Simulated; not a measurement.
# Np2O4, r2SCAN: a self-consistent calculation at fixed positions

Program: an electronic-structure code (development build), plane waves with its own PAW datasets. The cell is a known structure type with other elements put in, at an estimated volume. It was generated, and needn't be a real material.

## Input

Lengths are in Å, energies in eV and positions fractional. Keys for the starting density, mixing and convergence are left out.

```yaml
crystal:
  lattice:
    - [2.73692391, 2.73692391, 0.0]
    - [-2.73692391, 2.73692391, 0.0]
    - [0.0, 0.0, 5.47384783]
  atoms:
    - { symbol: Np, position: [0.0, 0.0, 0.0], spin: 3.0 }
    - { symbol: Np, position: [0.5, 0.5, 0.5], spin: 3.0 }
    - { symbol: O, position: [0.5, 0.0, 0.25] }
    - { symbol: O, position: [0.0, 0.5, 0.75] }
    - { symbol: O, position: [0.5, 0.0, 0.75] }
    - { symbol: O, position: [0.0, 0.5, 0.25] }
kpoints:
  mp_grid: { grid: [5, 5, 4], shift: [0.5, 0.5, 0.0] }
magnetization:
  spin_polarized: true
scf:
  occupations: { method: fermi_dirac, width: 0.0629 }
hamiltonian:
  pseudopotentials: { kind: paw }
  xc: r2scan
basis:
  ecutwfc: 500
```

## Result

- Free energy: -31430.1571 eV per cell, -5238.3595 eV per atom (its zero depends on the PAW datasets)
- Energy extrapolated to zero smearing: -31430.1569 eV per cell
- Valence electrons: 54
- k-points at the start of the run: 51 (the crystal's symmetry wasn't imposed)
- Spin: collinear
- Total spin moment of the cell: about 6.0 μB

Electrons near each atom are the smooth valence density's integral over a sphere (radii in Å: Np 1.40, O 0.95). The spheres may overlap, only waves up to 11 Å⁻¹ are summed, and the values aren't ionic charges. The spin moments are the program's own, from other spheres that don't overlap.

| Atom | Electrons | Spin moment, μB |
|---|---|---|
| Np 1 | 12.02 | 2.70 |
| Np 2 | 12.02 | 2.70 |
| O 3 | 5.75 | -0.02 |
| O 4 | 5.75 | -0.02 |
| O 5 | 5.75 | -0.02 |
| O 6 | 5.75 | -0.02 |

Long-wave Fourier components of the smooth valence density, as the integral over the cell of the density times exp(-iG·r), in electrons:

| h k l | d, Å | Re | Im |
|---|---|---|---|
| 0 1 1 | 3.160 | 14.0 | 0.00 |
| 0 1 -1 | 3.160 | 14.0 | 0.00 |
| 1 0 1 | 3.160 | 14.0 | 0.00 |
| 1 0 -1 | 3.160 | 14.0 | 0.00 |
| 0 0 2 | 2.737 | -5.83 | 0.00 |
| 1 1 0 | 2.737 | -5.83 | 0.00 |
| 1 -1 0 | 2.737 | -5.83 | 0.00 |
| 1 1 2 | 1.935 | 16.9 | 0.00 |
| 1 1 -2 | 1.935 | 16.9 | 0.00 |
| 1 -1 2 | 1.935 | 16.9 | 0.00 |
| 1 -1 -2 | 1.935 | 16.9 | 0.00 |
| 0 2 0 | 1.935 | 16.9 | 0.00 |
| 2 0 0 | 1.935 | 16.9 | 0.00 |
| 0 1 3 | 1.650 | 2.85 | 0.00 |

This state isn't known to be the ground state. An open f shell has many self-consistent states, and a run often ends in a higher one.
